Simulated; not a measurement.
# Bi2O2Cl2, PBE: a self-consistent calculation at fixed positions

Program: an electronic-structure code (development build), plane waves with its own PAW datasets. The cell is a slab in vacuum. It was generated, and needn't be a real material.

## Input

Lengths are in Å, energies in eV and positions fractional. Keys for the starting density, mixing and convergence are left out.

```yaml
crystal:
  lattice:
    - [7.234773, 0.0, 0.0]
    - [0.124859, 3.751316, 0.0]
    - [0.0, 0.0, 19.11697564]
  atoms:
    - { symbol: Bi, position: [0.181651, 0.049325, 0.55247015] }
    - { symbol: Bi, position: [0.841536, 0.494199, 0.444631] }
    - { symbol: O, position: [0.002365, 0.001617, 0.45849878] }
    - { symbol: O, position: [0.01436, 0.494582, 0.55355169] }
    - { symbol: Cl, position: [0.663691, 0.012704, 0.555369] }
    - { symbol: Cl, position: [0.351585, 0.483663, 0.45608486] }
kpoints:
  mp_grid: { grid: [3, 5, 1], shift: [0.5, 0.0, 0.0] }
magnetization:
  spin_polarized: false
scf:
  occupations: { method: gaussian, width: 0.0768 }
  lower_state_search: "off"
hamiltonian:
  pseudopotentials: { kind: paw }
  xc: pbe
efield:
  axis: 3
  dipole_correction: true
  amplitude: -0.292
basis:
  ecutwfc: 420
```

## Result

- Free energy: -28086.9112 eV per cell, -4681.1519 eV per atom (its zero depends on the PAW datasets)
- Energy extrapolated to zero smearing: -28086.9112 eV per cell
- Valence electrons: 56
- k-points at the start of the run: 8
- Spin: not polarised

Electrons near each atom are the smooth valence density's integral over a sphere (radii in Å: Bi 1.40, O 0.95, Cl 1.28). The spheres may overlap, only waves up to 11 Å⁻¹ are summed, and the values aren't ionic charges.

| Atom | Electrons |
|---|---|
| Bi 1 | 12.74 |
| Bi 2 | 12.57 |
| O 3 | 5.64 |
| O 4 | 5.63 |
| Cl 5 | 6.12 |
| Cl 6 | 6.17 |

Long-wave Fourier components of the smooth valence density, as the integral over the cell of the density times exp(-iG·r), in electrons:

| h k l | d, Å | Re | Im |
|---|---|---|---|
| 0 0 1 | 19.117 | -52.2 | 0.75 |
| 0 0 2 | 9.559 | 41.9 | -1.24 |
| 1 0 0 | 7.231 | 16.9 | -1.19 |
| 1 0 1 | 6.763 | -11.7 | 1.01 |
| 1 0 -1 | 6.763 | -19.9 | 1.57 |
| 0 0 3 | 6.372 | -27.5 | 1.32 |
| 1 0 2 | 5.767 | 5.46 | -1.04 |
| 1 0 -2 | 5.767 | 20.3 | -2.03 |
| 1 0 3 | 4.781 | 0.74 | 1.17 |
| 1 0 -3 | 4.781 | -18.1 | 2.40 |
| 0 0 4 | 4.779 | 12.1 | -0.98 |
| 1 0 4 | 3.987 | -5.96 | -1.24 |
| 1 0 -4 | 3.987 | 13.8 | -2.55 |
| 0 0 5 | 3.823 | 1.62 | 0.31 |

This state isn't known to be the ground state.
